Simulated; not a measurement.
# S4CdAl, Hartree-Fock: a self-consistent calculation at fixed positions

Program: an electronic-structure code (development build), plane waves with its own PAW datasets. The cell is a crystal's, with a point defect. It was generated, and needn't be a real material.

## Input

Lengths are in Å, energies in eV and positions fractional. Keys for the starting density, mixing and convergence are left out.

```yaml
crystal:
  lattice:
    - [-0.103324, 5.485708, -0.185676]
    - [5.657592, -0.103324, 0.14084]
    - [2.646521, 2.863387, -4.941886]
  atoms:
    - { symbol: S, position: [0.319176, 0.357611, 0.804037] }
    - { symbol: S, position: [0.626957, 0.157307, 0.235326] }
    - { symbol: S, position: [0.869142, 0.878174, 0.719449] }
    - { symbol: S, position: [0.146489, 0.663947, 0.238657] }
    - { symbol: Cd, position: [0.516151, 0.447243, 0.04433] }
    - { symbol: Al, position: [0.711187, 0.194999, 0.544779] }
kpoints:
  mp_grid: { grid: [2, 2, 2], shift: [0, 0, 0] }
magnetization:
  spin_polarized: false
scf:
  occupations: { method: methfessel_paxton, width: 0.017 }
hamiltonian:
  pseudopotentials: { kind: paw }
  xc: hf
basis:
  ecutwfc: 420
```

## Result

The hybrid ran on the mesh above. Its free energy and density were then corrected to a 4×4×4 mesh, by adding the change that a PBE run showed between the two meshes.

- Free energy: -12269.6328 eV per cell, -2044.9388 eV per atom (its zero depends on the PAW datasets)
- Valence electrons: 47
- k-points at the start of the run: 8
- Spin: not polarised

Electrons near each atom are the smooth valence density's integral over a sphere (radii in Å: S 1.32, Cd 1.40, Al 1.40). The spheres may overlap, only waves up to 11 Å⁻¹ are summed, and the values aren't ionic charges.

| Atom | Electrons |
|---|---|
| S 1 | 5.18 |
| S 2 | 5.85 |
| S 3 | 5.39 |
| S 4 | 4.84 |
| Cd 5 | 19.47 |
| Al 6 | 2.10 |

Long-wave Fourier components of the smooth valence density, as its integral over the cell times exp(-iG·r), in electrons:

| h k l | d, Å | Re | Im |
|---|---|---|---|
| 0 1 0 | 5.004 | -14.6 | -7.22 |
| 1 0 1 | 4.923 | -16.5 | 4.75 |
| 0 0 1 | 4.906 | 16.1 | -4.39 |
| 0 1 1 | 4.794 | -18.0 | -1.07 |
| 1 0 0 | 4.649 | -16.2 | 2.07 |
| 1 -1 0 | 4.000 | 13.7 | -6.36 |
| 1 1 1 | 3.865 | 14.1 | -3.77 |
| 1 -1 1 | 3.237 | 9.29 | 1.77 |
| 1 1 2 | 3.057 | 13.0 | -14.9 |
| 1 1 0 | 3.016 | 13.8 | 13.4 |
| 1 -1 -1 | 2.980 | 15.1 | -12.1 |
| 1 0 2 | 2.895 | -8.76 | 7.28 |
| 0 1 -1 | 2.893 | -11.7 | -8.52 |
| 0 2 1 | 2.825 | 3.45 | 6.56 |

This state isn't known to be the ground state.
